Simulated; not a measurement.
# GeITl, ωPBEh: a self-consistent calculation at fixed positions

Program: an electronic-structure code (development build), plane waves with its own PAW datasets. The cell is a known structure type with other elements put in, at an estimated volume. It was generated, and needn't be a real material.

## Input

Lengths are in Å, energies in eV and positions fractional. Keys for the starting density, mixing and convergence are left out.

```yaml
crystal:
  lattice:
    - [4.093938, 0.0, 0.0]
    - [-2.046969, 3.545457, 0.0]
    - [0.0, 0.0, 6.438579]
  atoms:
    - { symbol: Ge, position: [0.6667, 0.3333, 0.4227] }
    - { symbol: I, position: [0.3333, 0.6667, 0.7214] }
    - { symbol: Tl, position: [0.0, 0.0, 0.0] }
kpoints:
  mp_grid: { grid: [3, 3, 2], shift: [0, 0, 0] }
magnetization:
  spin_polarized: false
scf:
  occupations: { method: fermi_dirac }
hamiltonian:
  pseudopotentials: { kind: paw }
  xc: wpbeh
basis:
  ecutwfc: 420
```

## Result

The hybrid ran on the mesh above. Its free energy and density were then corrected to a 5×5×3 mesh, by adding the change that a PBE run showed between the two meshes.

- Free energy: -23243.6720 eV per cell, -7747.8907 eV per atom (its zero depends on the PAW datasets)
- Valence electrons: 44
- k-points at the start of the run: 8
- Spin: not polarised

Electrons near each atom are the smooth valence density's integral over a sphere (radii in Å: Ge 1.40, I 1.40, Tl 1.40). The spheres may overlap, only waves up to 11 Å⁻¹ are summed, and the values aren't ionic charges.

| Atom | Electrons |
|---|---|
| Ge 1 | 12.40 |
| I 2 | 15.13 |
| Tl 3 | 11.30 |

Long-wave Fourier components of the smooth valence density, as its integral over the cell times exp(-iG·r), in electrons:

| h k l | d, Å | Re | Im |
|---|---|---|---|
| 0 0 1 | 6.439 | -2.74 | 8.68 |
| 0 1 0 | 3.546 | -2.83 | 0.91 |
| 1 0 0 | 3.546 | -2.83 | -0.91 |
| 1 -1 0 | 3.546 | -2.84 | 0.91 |
| 0 0 2 | 3.219 | 2.99 | 4.44 |
| 0 1 1 | 3.106 | -0.37 | 3.03 |
| 0 1 -1 | 3.106 | 25.2 | 8.71 |
| 1 0 1 | 3.106 | 25.2 | -8.71 |
| 1 0 -1 | 3.106 | -0.37 | -3.03 |
| 1 -1 1 | 3.106 | -0.36 | 3.03 |
| 1 -1 -1 | 3.106 | 25.2 | 8.71 |
| 0 1 2 | 2.383 | 14.9 | -12.6 |
| 0 1 -2 | 2.383 | -1.77 | -8.60 |
| 1 0 2 | 2.383 | -1.77 | 8.60 |

This state isn't known to be the ground state.
